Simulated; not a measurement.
# In3Rh3Dy3, PBE: a self-consistent calculation at fixed positions

Program: an electronic-structure code (development build), plane waves with its own PAW datasets. The cell is disordered. It was generated, and needn't be a real material.

## Input

Lengths are in Å, energies in eV and positions fractional. Keys for the starting density, mixing and convergence are left out.

```yaml
crystal:
  lattice:
    - [5.107064, -0.899874, 0.294994]
    - [-0.76386, 6.787278, -0.400116]
    - [-1.369207, 0.261276, 5.919904]
  atoms:
    - { symbol: In, position: [0.066538, 0.814248, 0.86881] }
    - { symbol: In, position: [0.55471, 0.110242, 0.841622] }
    - { symbol: In, position: [0.718765, 0.468186, 0.660136] }
    - { symbol: Rh, position: [0.88347, 0.992953, 0.16618] }
    - { symbol: Rh, position: [0.635038, 0.619584, 0.26212] }
    - { symbol: Rh, position: [0.473499, 0.21826, 0.277303] }
    - { symbol: Dy, position: [0.053238, 0.429227, 0.090378] }
    - { symbol: Dy, position: [0.271191, 0.810684, 0.448785] }
    - { symbol: Dy, position: [0.038949, 0.181504, 0.620657] }
kpoints:
  mp_grid: { grid: [4, 3, 3], shift: [0.0, 0.0, 0.5] }
magnetization:
  spin_polarized: false
scf:
  occupations: { method: fermi_dirac }
  lower_state_search: "off"
hamiltonian:
  pseudopotentials: { kind: paw }
  xc: pbe
basis:
  ecutwfc: 420
```

## Result

- Free energy: -67808.1926 eV per cell, -7534.2436 eV per atom (its zero depends on the PAW datasets)
- Energy extrapolated to zero smearing: -67807.0169 eV per cell
- Valence electrons: 150
- k-points at the start of the run: 19
- Spin: not polarised

Electrons near each atom are the smooth valence density's integral over a sphere (radii in Å: In 1.40, Rh 1.40, Dy 1.40). The spheres may overlap, only waves up to 11 Å⁻¹ are summed, and the values aren't ionic charges.

| Atom | Electrons |
|---|---|
| In 1 | 11.70 |
| In 2 | 11.77 |
| In 3 | 11.73 |
| Rh 4 | 16.23 |
| Rh 5 | 16.18 |
| Rh 6 | 16.12 |
| Dy 7 | 18.03 |
| Dy 8 | 17.97 |
| Dy 9 | 18.02 |

Long-wave Fourier components of the smooth valence density, as its integral over the cell times exp(-iG·r), in electrons:

| h k l | d, Å | Re | Im |
|---|---|---|---|
| 0 1 0 | 6.553 | 7.27 | -10.3 |
| 0 0 1 | 5.984 | -2.94 | -18.9 |
| 1 0 0 | 4.899 | 14.0 | 1.73 |
| 1 -1 0 | 4.611 | -2.41 | -10.2 |
| 0 1 -1 | 4.512 | -11.0 | -10.4 |
| 0 1 1 | 4.332 | 4.38 | 3.27 |
| 1 0 -1 | 4.172 | 10.6 | -2.50 |
| 1 -1 -1 | 3.925 | -9.61 | 19.1 |
| 1 0 1 | 3.498 | 14.5 | 22.5 |
| 1 1 0 | 3.474 | 10.1 | -9.33 |
| 1 -1 1 | 3.430 | 3.67 | -3.95 |
| 0 2 0 | 3.276 | -4.98 | -4.43 |
| 1 1 -1 | 3.218 | -27.6 | 23.0 |
| 1 -2 0 | 3.178 | -7.87 | 5.21 |

This state isn't known to be the ground state.
